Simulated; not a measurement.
# CrF6Ni, PBE +U: a self-consistent calculation at fixed positions

Program: an electronic-structure code (development build), plane waves with its own PAW datasets. The cell is a known structure type with other elements put in, then strained and with its atoms displaced. It was generated, and needn't be a real material.

## Input

Lengths are in Å, energies in eV and positions fractional. Keys for the starting density, mixing and convergence are left out.

```yaml
crystal:
  lattice:
    - [4.889774, 0.012083, 0.006994]
    - [-2.434422, 4.298052, 0.014712]
    - [-0.000957, -2.851299, 4.224239]
  atoms:
    - { symbol: Cr, position: [0.001199, 0.014791, 0.993562] }
    - { symbol: F, position: [0.228084, 0.856539, 0.717727] }
    - { symbol: F, position: [0.856322, 0.115719, 0.769727] }
    - { symbol: F, position: [0.647277, 0.53209, 0.782934] }
    - { symbol: F, position: [0.726953, 0.080938, 0.231688] }
    - { symbol: F, position: [0.129466, 0.867493, 0.247021] }
    - { symbol: F, position: [0.375767, 0.490435, 0.235198] }
    - { symbol: Ni, position: [0.507266, 0.990825, 0.509832] }
kpoints:
  mp_grid: { grid: [5, 5, 4], shift: [0.0, 0.0, 0.0] }
magnetization:
  spin_polarized: true
scf:
  occupations: { method: tetrahedron }
hamiltonian:
  pseudopotentials: { kind: paw }
  xc: pbe
  hubbard:
    projectors: all-electron-ortho-atomic
    sites:
      - { species: Cr, l: d, u_eff: 5.37 }
      - { species: Ni, l: d, u_eff: 6.86 }
basis:
  ecutwfc: 420
```

## Result

- Free energy: -14062.0128 eV per cell, -1757.7516 eV per atom (its zero depends on the PAW datasets)
- Valence electrons: 74
- k-points at the start of the run: 51
- Spin: collinear
- Total spin moment of the cell: about 4.0 μB

Electrons near each atom are the smooth valence density's integral over a sphere (radii in Å: Cr 1.40, F 0.96, Ni 1.38). The spheres may overlap, only waves up to 11 Å⁻¹ are summed, and the values aren't ionic charges. The spin moments are the program's own, from other spheres that don't overlap.

| Atom | Electrons | Spin moment, μB |
|---|---|---|
| Cr 1 | 14.97 | 1.73 |
| F 2 | 6.80 | 0.02 |
| F 3 | 6.84 | -0.01 |
| F 4 | 6.74 | -0.03 |
| F 5 | 6.78 | 0.02 |
| F 6 | 6.73 | -0.02 |
| F 7 | 6.76 | -0.01 |
| Ni 8 | 18.64 | 1.64 |

Long-wave Fourier components of the smooth valence density, as the integral over the cell of the density times exp(-iG·r), in electrons:

| h k l | d, Å | Re | Im |
|---|---|---|---|
| 0 0 1 | 4.236 | -2.13 | 1.06 |
| 0 1 -1 | 4.066 | -4.94 | -3.68 |
| 1 0 0 | 4.048 | -4.41 | 1.51 |
| 1 -1 0 | 4.027 | -3.97 | 2.79 |
| 0 1 0 | 3.578 | 29.8 | 2.99 |
| 1 0 -1 | 3.528 | 29.2 | 0.80 |
| 1 -1 1 | 3.526 | 30.3 | 0.06 |
| 1 0 1 | 2.555 | 14.6 | 3.00 |
| 0 1 -2 | 2.546 | 13.9 | 0.94 |
| 1 -1 -1 | 2.545 | 17.7 | 1.54 |
| 1 1 -1 | 2.480 | 6.71 | -0.73 |
| 1 -2 1 | 2.469 | 8.12 | -0.42 |
| 2 -1 0 | 2.445 | 4.89 | -2.09 |
| 0 1 1 | 2.197 | -5.56 | -2.05 |

This state isn't known to be the ground state.
